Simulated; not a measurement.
# S8Cu4Bi2Ge2, PBE: a self-consistent calculation at fixed positions

Program: an electronic-structure code (development build), plane waves with its own PAW datasets. The cell is a known structure type with other elements put in, at an estimated volume. It was generated, and needn't be a real material.

## Input

Lengths are in Å, energies in eV and positions fractional. Keys for the starting density, mixing and convergence are left out.

```yaml
crystal:
  lattice:
    - [7.890044, 0.0, 0.0]
    - [0.0, 6.72377, 0.0]
    - [0.0, 0.0, 6.461179]
  atoms:
    - { symbol: S, position: [0.226, 0.344, 0.359] }
    - { symbol: S, position: [0.274, 0.656, 0.859] }
    - { symbol: S, position: [0.774, 0.344, 0.359] }
    - { symbol: S, position: [0.726, 0.656, 0.859] }
    - { symbol: S, position: [0.0, 0.199, 0.838] }
    - { symbol: S, position: [0.5, 0.801, 0.338] }
    - { symbol: Cu, position: [0.252, 0.324, 0.0] }
    - { symbol: Cu, position: [0.248, 0.676, 0.5] }
    - { symbol: Cu, position: [0.748, 0.324, 0.0] }
    - { symbol: Cu, position: [0.752, 0.676, 0.5] }
    - { symbol: S, position: [0.0, 0.851, 0.394] }
    - { symbol: S, position: [0.5, 0.149, 0.894] }
    - { symbol: Bi, position: [0.0, 0.848, 0.995] }
    - { symbol: Bi, position: [0.5, 0.152, 0.495] }
    - { symbol: Ge, position: [0.0, 0.179, 0.49] }
    - { symbol: Ge, position: [0.5, 0.821, 0.99] }
kpoints:
  mp_grid: { grid: [3, 3, 3], shift: [0.0, 0.5, 0.0] }
magnetization:
  spin_polarized: false
scf:
  occupations: { method: fermi_dirac, width: 0.089 }
  lower_state_search: "off"
hamiltonian:
  pseudopotentials: { kind: paw }
  xc: pbe
basis:
  ecutwfc: 420
```

## Result

- Free energy: -67102.2535 eV per cell, -4193.8908 eV per atom (its zero depends on the PAW datasets)
- Energy extrapolated to zero smearing: -67102.1913 eV per cell
- Valence electrons: 182
- k-points at the start of the run: 8
- Spin: not polarised

Electrons near each atom are the smooth valence density's integral over a sphere (radii in Å: S 1.32, Cu 1.40, Bi 1.40, Ge 1.40). The spheres may overlap, only waves up to 11 Å⁻¹ are summed, and the values aren't ionic charges.

| Atom | Electrons |
|---|---|
| S 1 | 5.43 |
| S 2 | 5.43 |
| S 3 | 5.43 |
| S 4 | 5.43 |
| S 5 | 5.46 |
| S 6 | 5.46 |
| Cu 7 | 18.51 |
| Cu 8 | 18.51 |
| Cu 9 | 18.51 |
| Cu 10 | 18.51 |
| S 11 | 5.44 |
| S 12 | 5.44 |
| Bi 13 | 12.80 |
| Bi 14 | 12.80 |
| Ge 15 | 13.24 |
| Ge 16 | 13.24 |

Long-wave Fourier components of the smooth valence density, as its integral over the cell times exp(-iG·r), in electrons:

| h k l | d, Å | Re | Im |
|---|---|---|---|
| 0 1 0 | 6.724 | -8.48 | 0.00 |
| 1 1 0 | 5.118 | 0.00 | -5.44 |
| 1 -1 0 | 5.118 | 0.00 | 5.44 |
| 1 0 1 | 4.999 | -5.68 | -0.77 |
| 1 0 -1 | 4.999 | -5.68 | 0.77 |
| 0 1 1 | 4.659 | -1.76 | -21.9 |
| 0 1 -1 | 4.659 | 1.76 | -21.9 |
| 1 1 1 | 4.012 | 1.04 | 0.01 |
| 1 1 -1 | 4.012 | 1.04 | -0.01 |
| 1 -1 1 | 4.012 | 1.04 | 0.01 |
| 1 -1 -1 | 4.012 | 1.04 | -0.01 |
| 2 0 0 | 3.945 | -22.0 | 0.00 |
| 2 1 0 | 3.403 | 59.1 | 0.00 |
| 2 -1 0 | 3.403 | 59.1 | 0.00 |

This state isn't known to be the ground state.
